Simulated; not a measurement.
# RhCe2In7, a composed functional +U: a self-consistent calculation at fixed positions

Program: an electronic-structure code (development build), plane waves with its own PAW datasets. The cell is a crystal's, with a point defect. It was generated, and needn't be a real material.

## Input

Lengths are in Å, energies in eV and positions fractional. Keys for the starting density, mixing and convergence are left out.

```yaml
crystal:
  lattice:
    - [4.687878, 0.030792, 0.020112]
    - [0.030792, 4.647322, -0.018133]
    - [0.052778, -0.047583, 12.288891]
  atoms:
    - { symbol: Rh, position: [0.018286, 0.002446, 0.995038] }
    - { symbol: Ce, position: [0.014231, 0.998254, 0.305483] }
    - { symbol: Ce, position: [0.9935, 0.009763, 0.693093] }
    - { symbol: In, position: [0.501875, 0.023584, 0.501271] }
    - { symbol: In, position: [0.99602, 0.522378, 0.498983] }
    - { symbol: In, position: [0.991161, 0.501227, 0.110246] }
    - { symbol: In, position: [0.475323, 0.007858, 0.882529] }
    - { symbol: In, position: [0.003031, 0.501212, 0.882252] }
    - { symbol: In, position: [0.521105, 0.488151, 0.309417] }
    - { symbol: In, position: [0.510482, 0.497762, 0.685745] }
kpoints:
  mp_grid: { grid: [4, 4, 2], shift: [0.5, 0.5, 0.5] }
magnetization:
  spin_polarized: false
scf:
  occupations: { method: cold, width: 0.1408 }
hamiltonian:
  pseudopotentials: { kind: paw }
  xc: { exchange: slater, correlation: vwn5 }
  hubbard:
    projectors: all-electron-ortho-atomic
    sites: [{ species: Ce, l: f, u_eff: 6.52 }]
basis:
  ecutwfc: 420
```

## Result

- Free energy: -57277.3473 eV per cell, -5727.7347 eV per atom (its zero depends on the PAW datasets)
- Energy extrapolated to zero smearing: -57277.3400 eV per cell
- Valence electrons: 132
- k-points at the start of the run: 16
- Spin: not polarised

Electrons near each atom are the smooth valence density's integral over a sphere (radii in Å: Rh 1.40, Ce 1.40, In 1.40). The spheres may overlap, only waves up to 11 Å⁻¹ are summed, and the values aren't ionic charges.

| Atom | Electrons |
|---|---|
| Rh 1 | 16.24 |
| Ce 2 | 9.27 |
| Ce 3 | 9.32 |
| In 4 | 11.50 |
| In 5 | 11.50 |
| In 6 | 11.52 |
| In 7 | 11.53 |
| In 8 | 11.59 |
| In 9 | 11.49 |
| In 10 | 11.51 |

Eigenvalues of the Hubbard occupation matrices (for one spin):

- Ce 2 4f: 0.00 0.00 0.00 0.00 0.00 0.01 0.44
- Ce 3 4f: 0.00 0.00 0.00 0.00 0.01 0.01 0.41

Long-wave Fourier components of the smooth valence density, as its integral over the cell times exp(-iG·r), in electrons:

| h k l | d, Å | Re | Im |
|---|---|---|---|
| 0 0 1 | 12.288 | 2.39 | 9.20 |
| 0 0 2 | 6.144 | 11.6 | 11.5 |
| 1 0 0 | 4.687 | 19.5 | -0.80 |
| 0 1 0 | 4.647 | -0.82 | -1.91 |
| 1 0 1 | 4.392 | 24.7 | -9.14 |
| 1 0 -1 | 4.367 | 22.1 | 2.37 |
| 0 1 -1 | 4.358 | 8.16 | -6.81 |
| 0 1 1 | 4.335 | 8.75 | 6.93 |
| 0 0 3 | 4.096 | 7.68 | 8.90 |
| 1 0 2 | 3.742 | 19.6 | -9.41 |
| 0 1 -2 | 3.720 | 13.9 | -9.04 |
| 1 0 -2 | 3.711 | 15.1 | 4.89 |
| 0 1 2 | 3.692 | 14.8 | 10.1 |
| 1 1 0 | 3.322 | -2.55 | -1.71 |

This state isn't known to be the ground state.
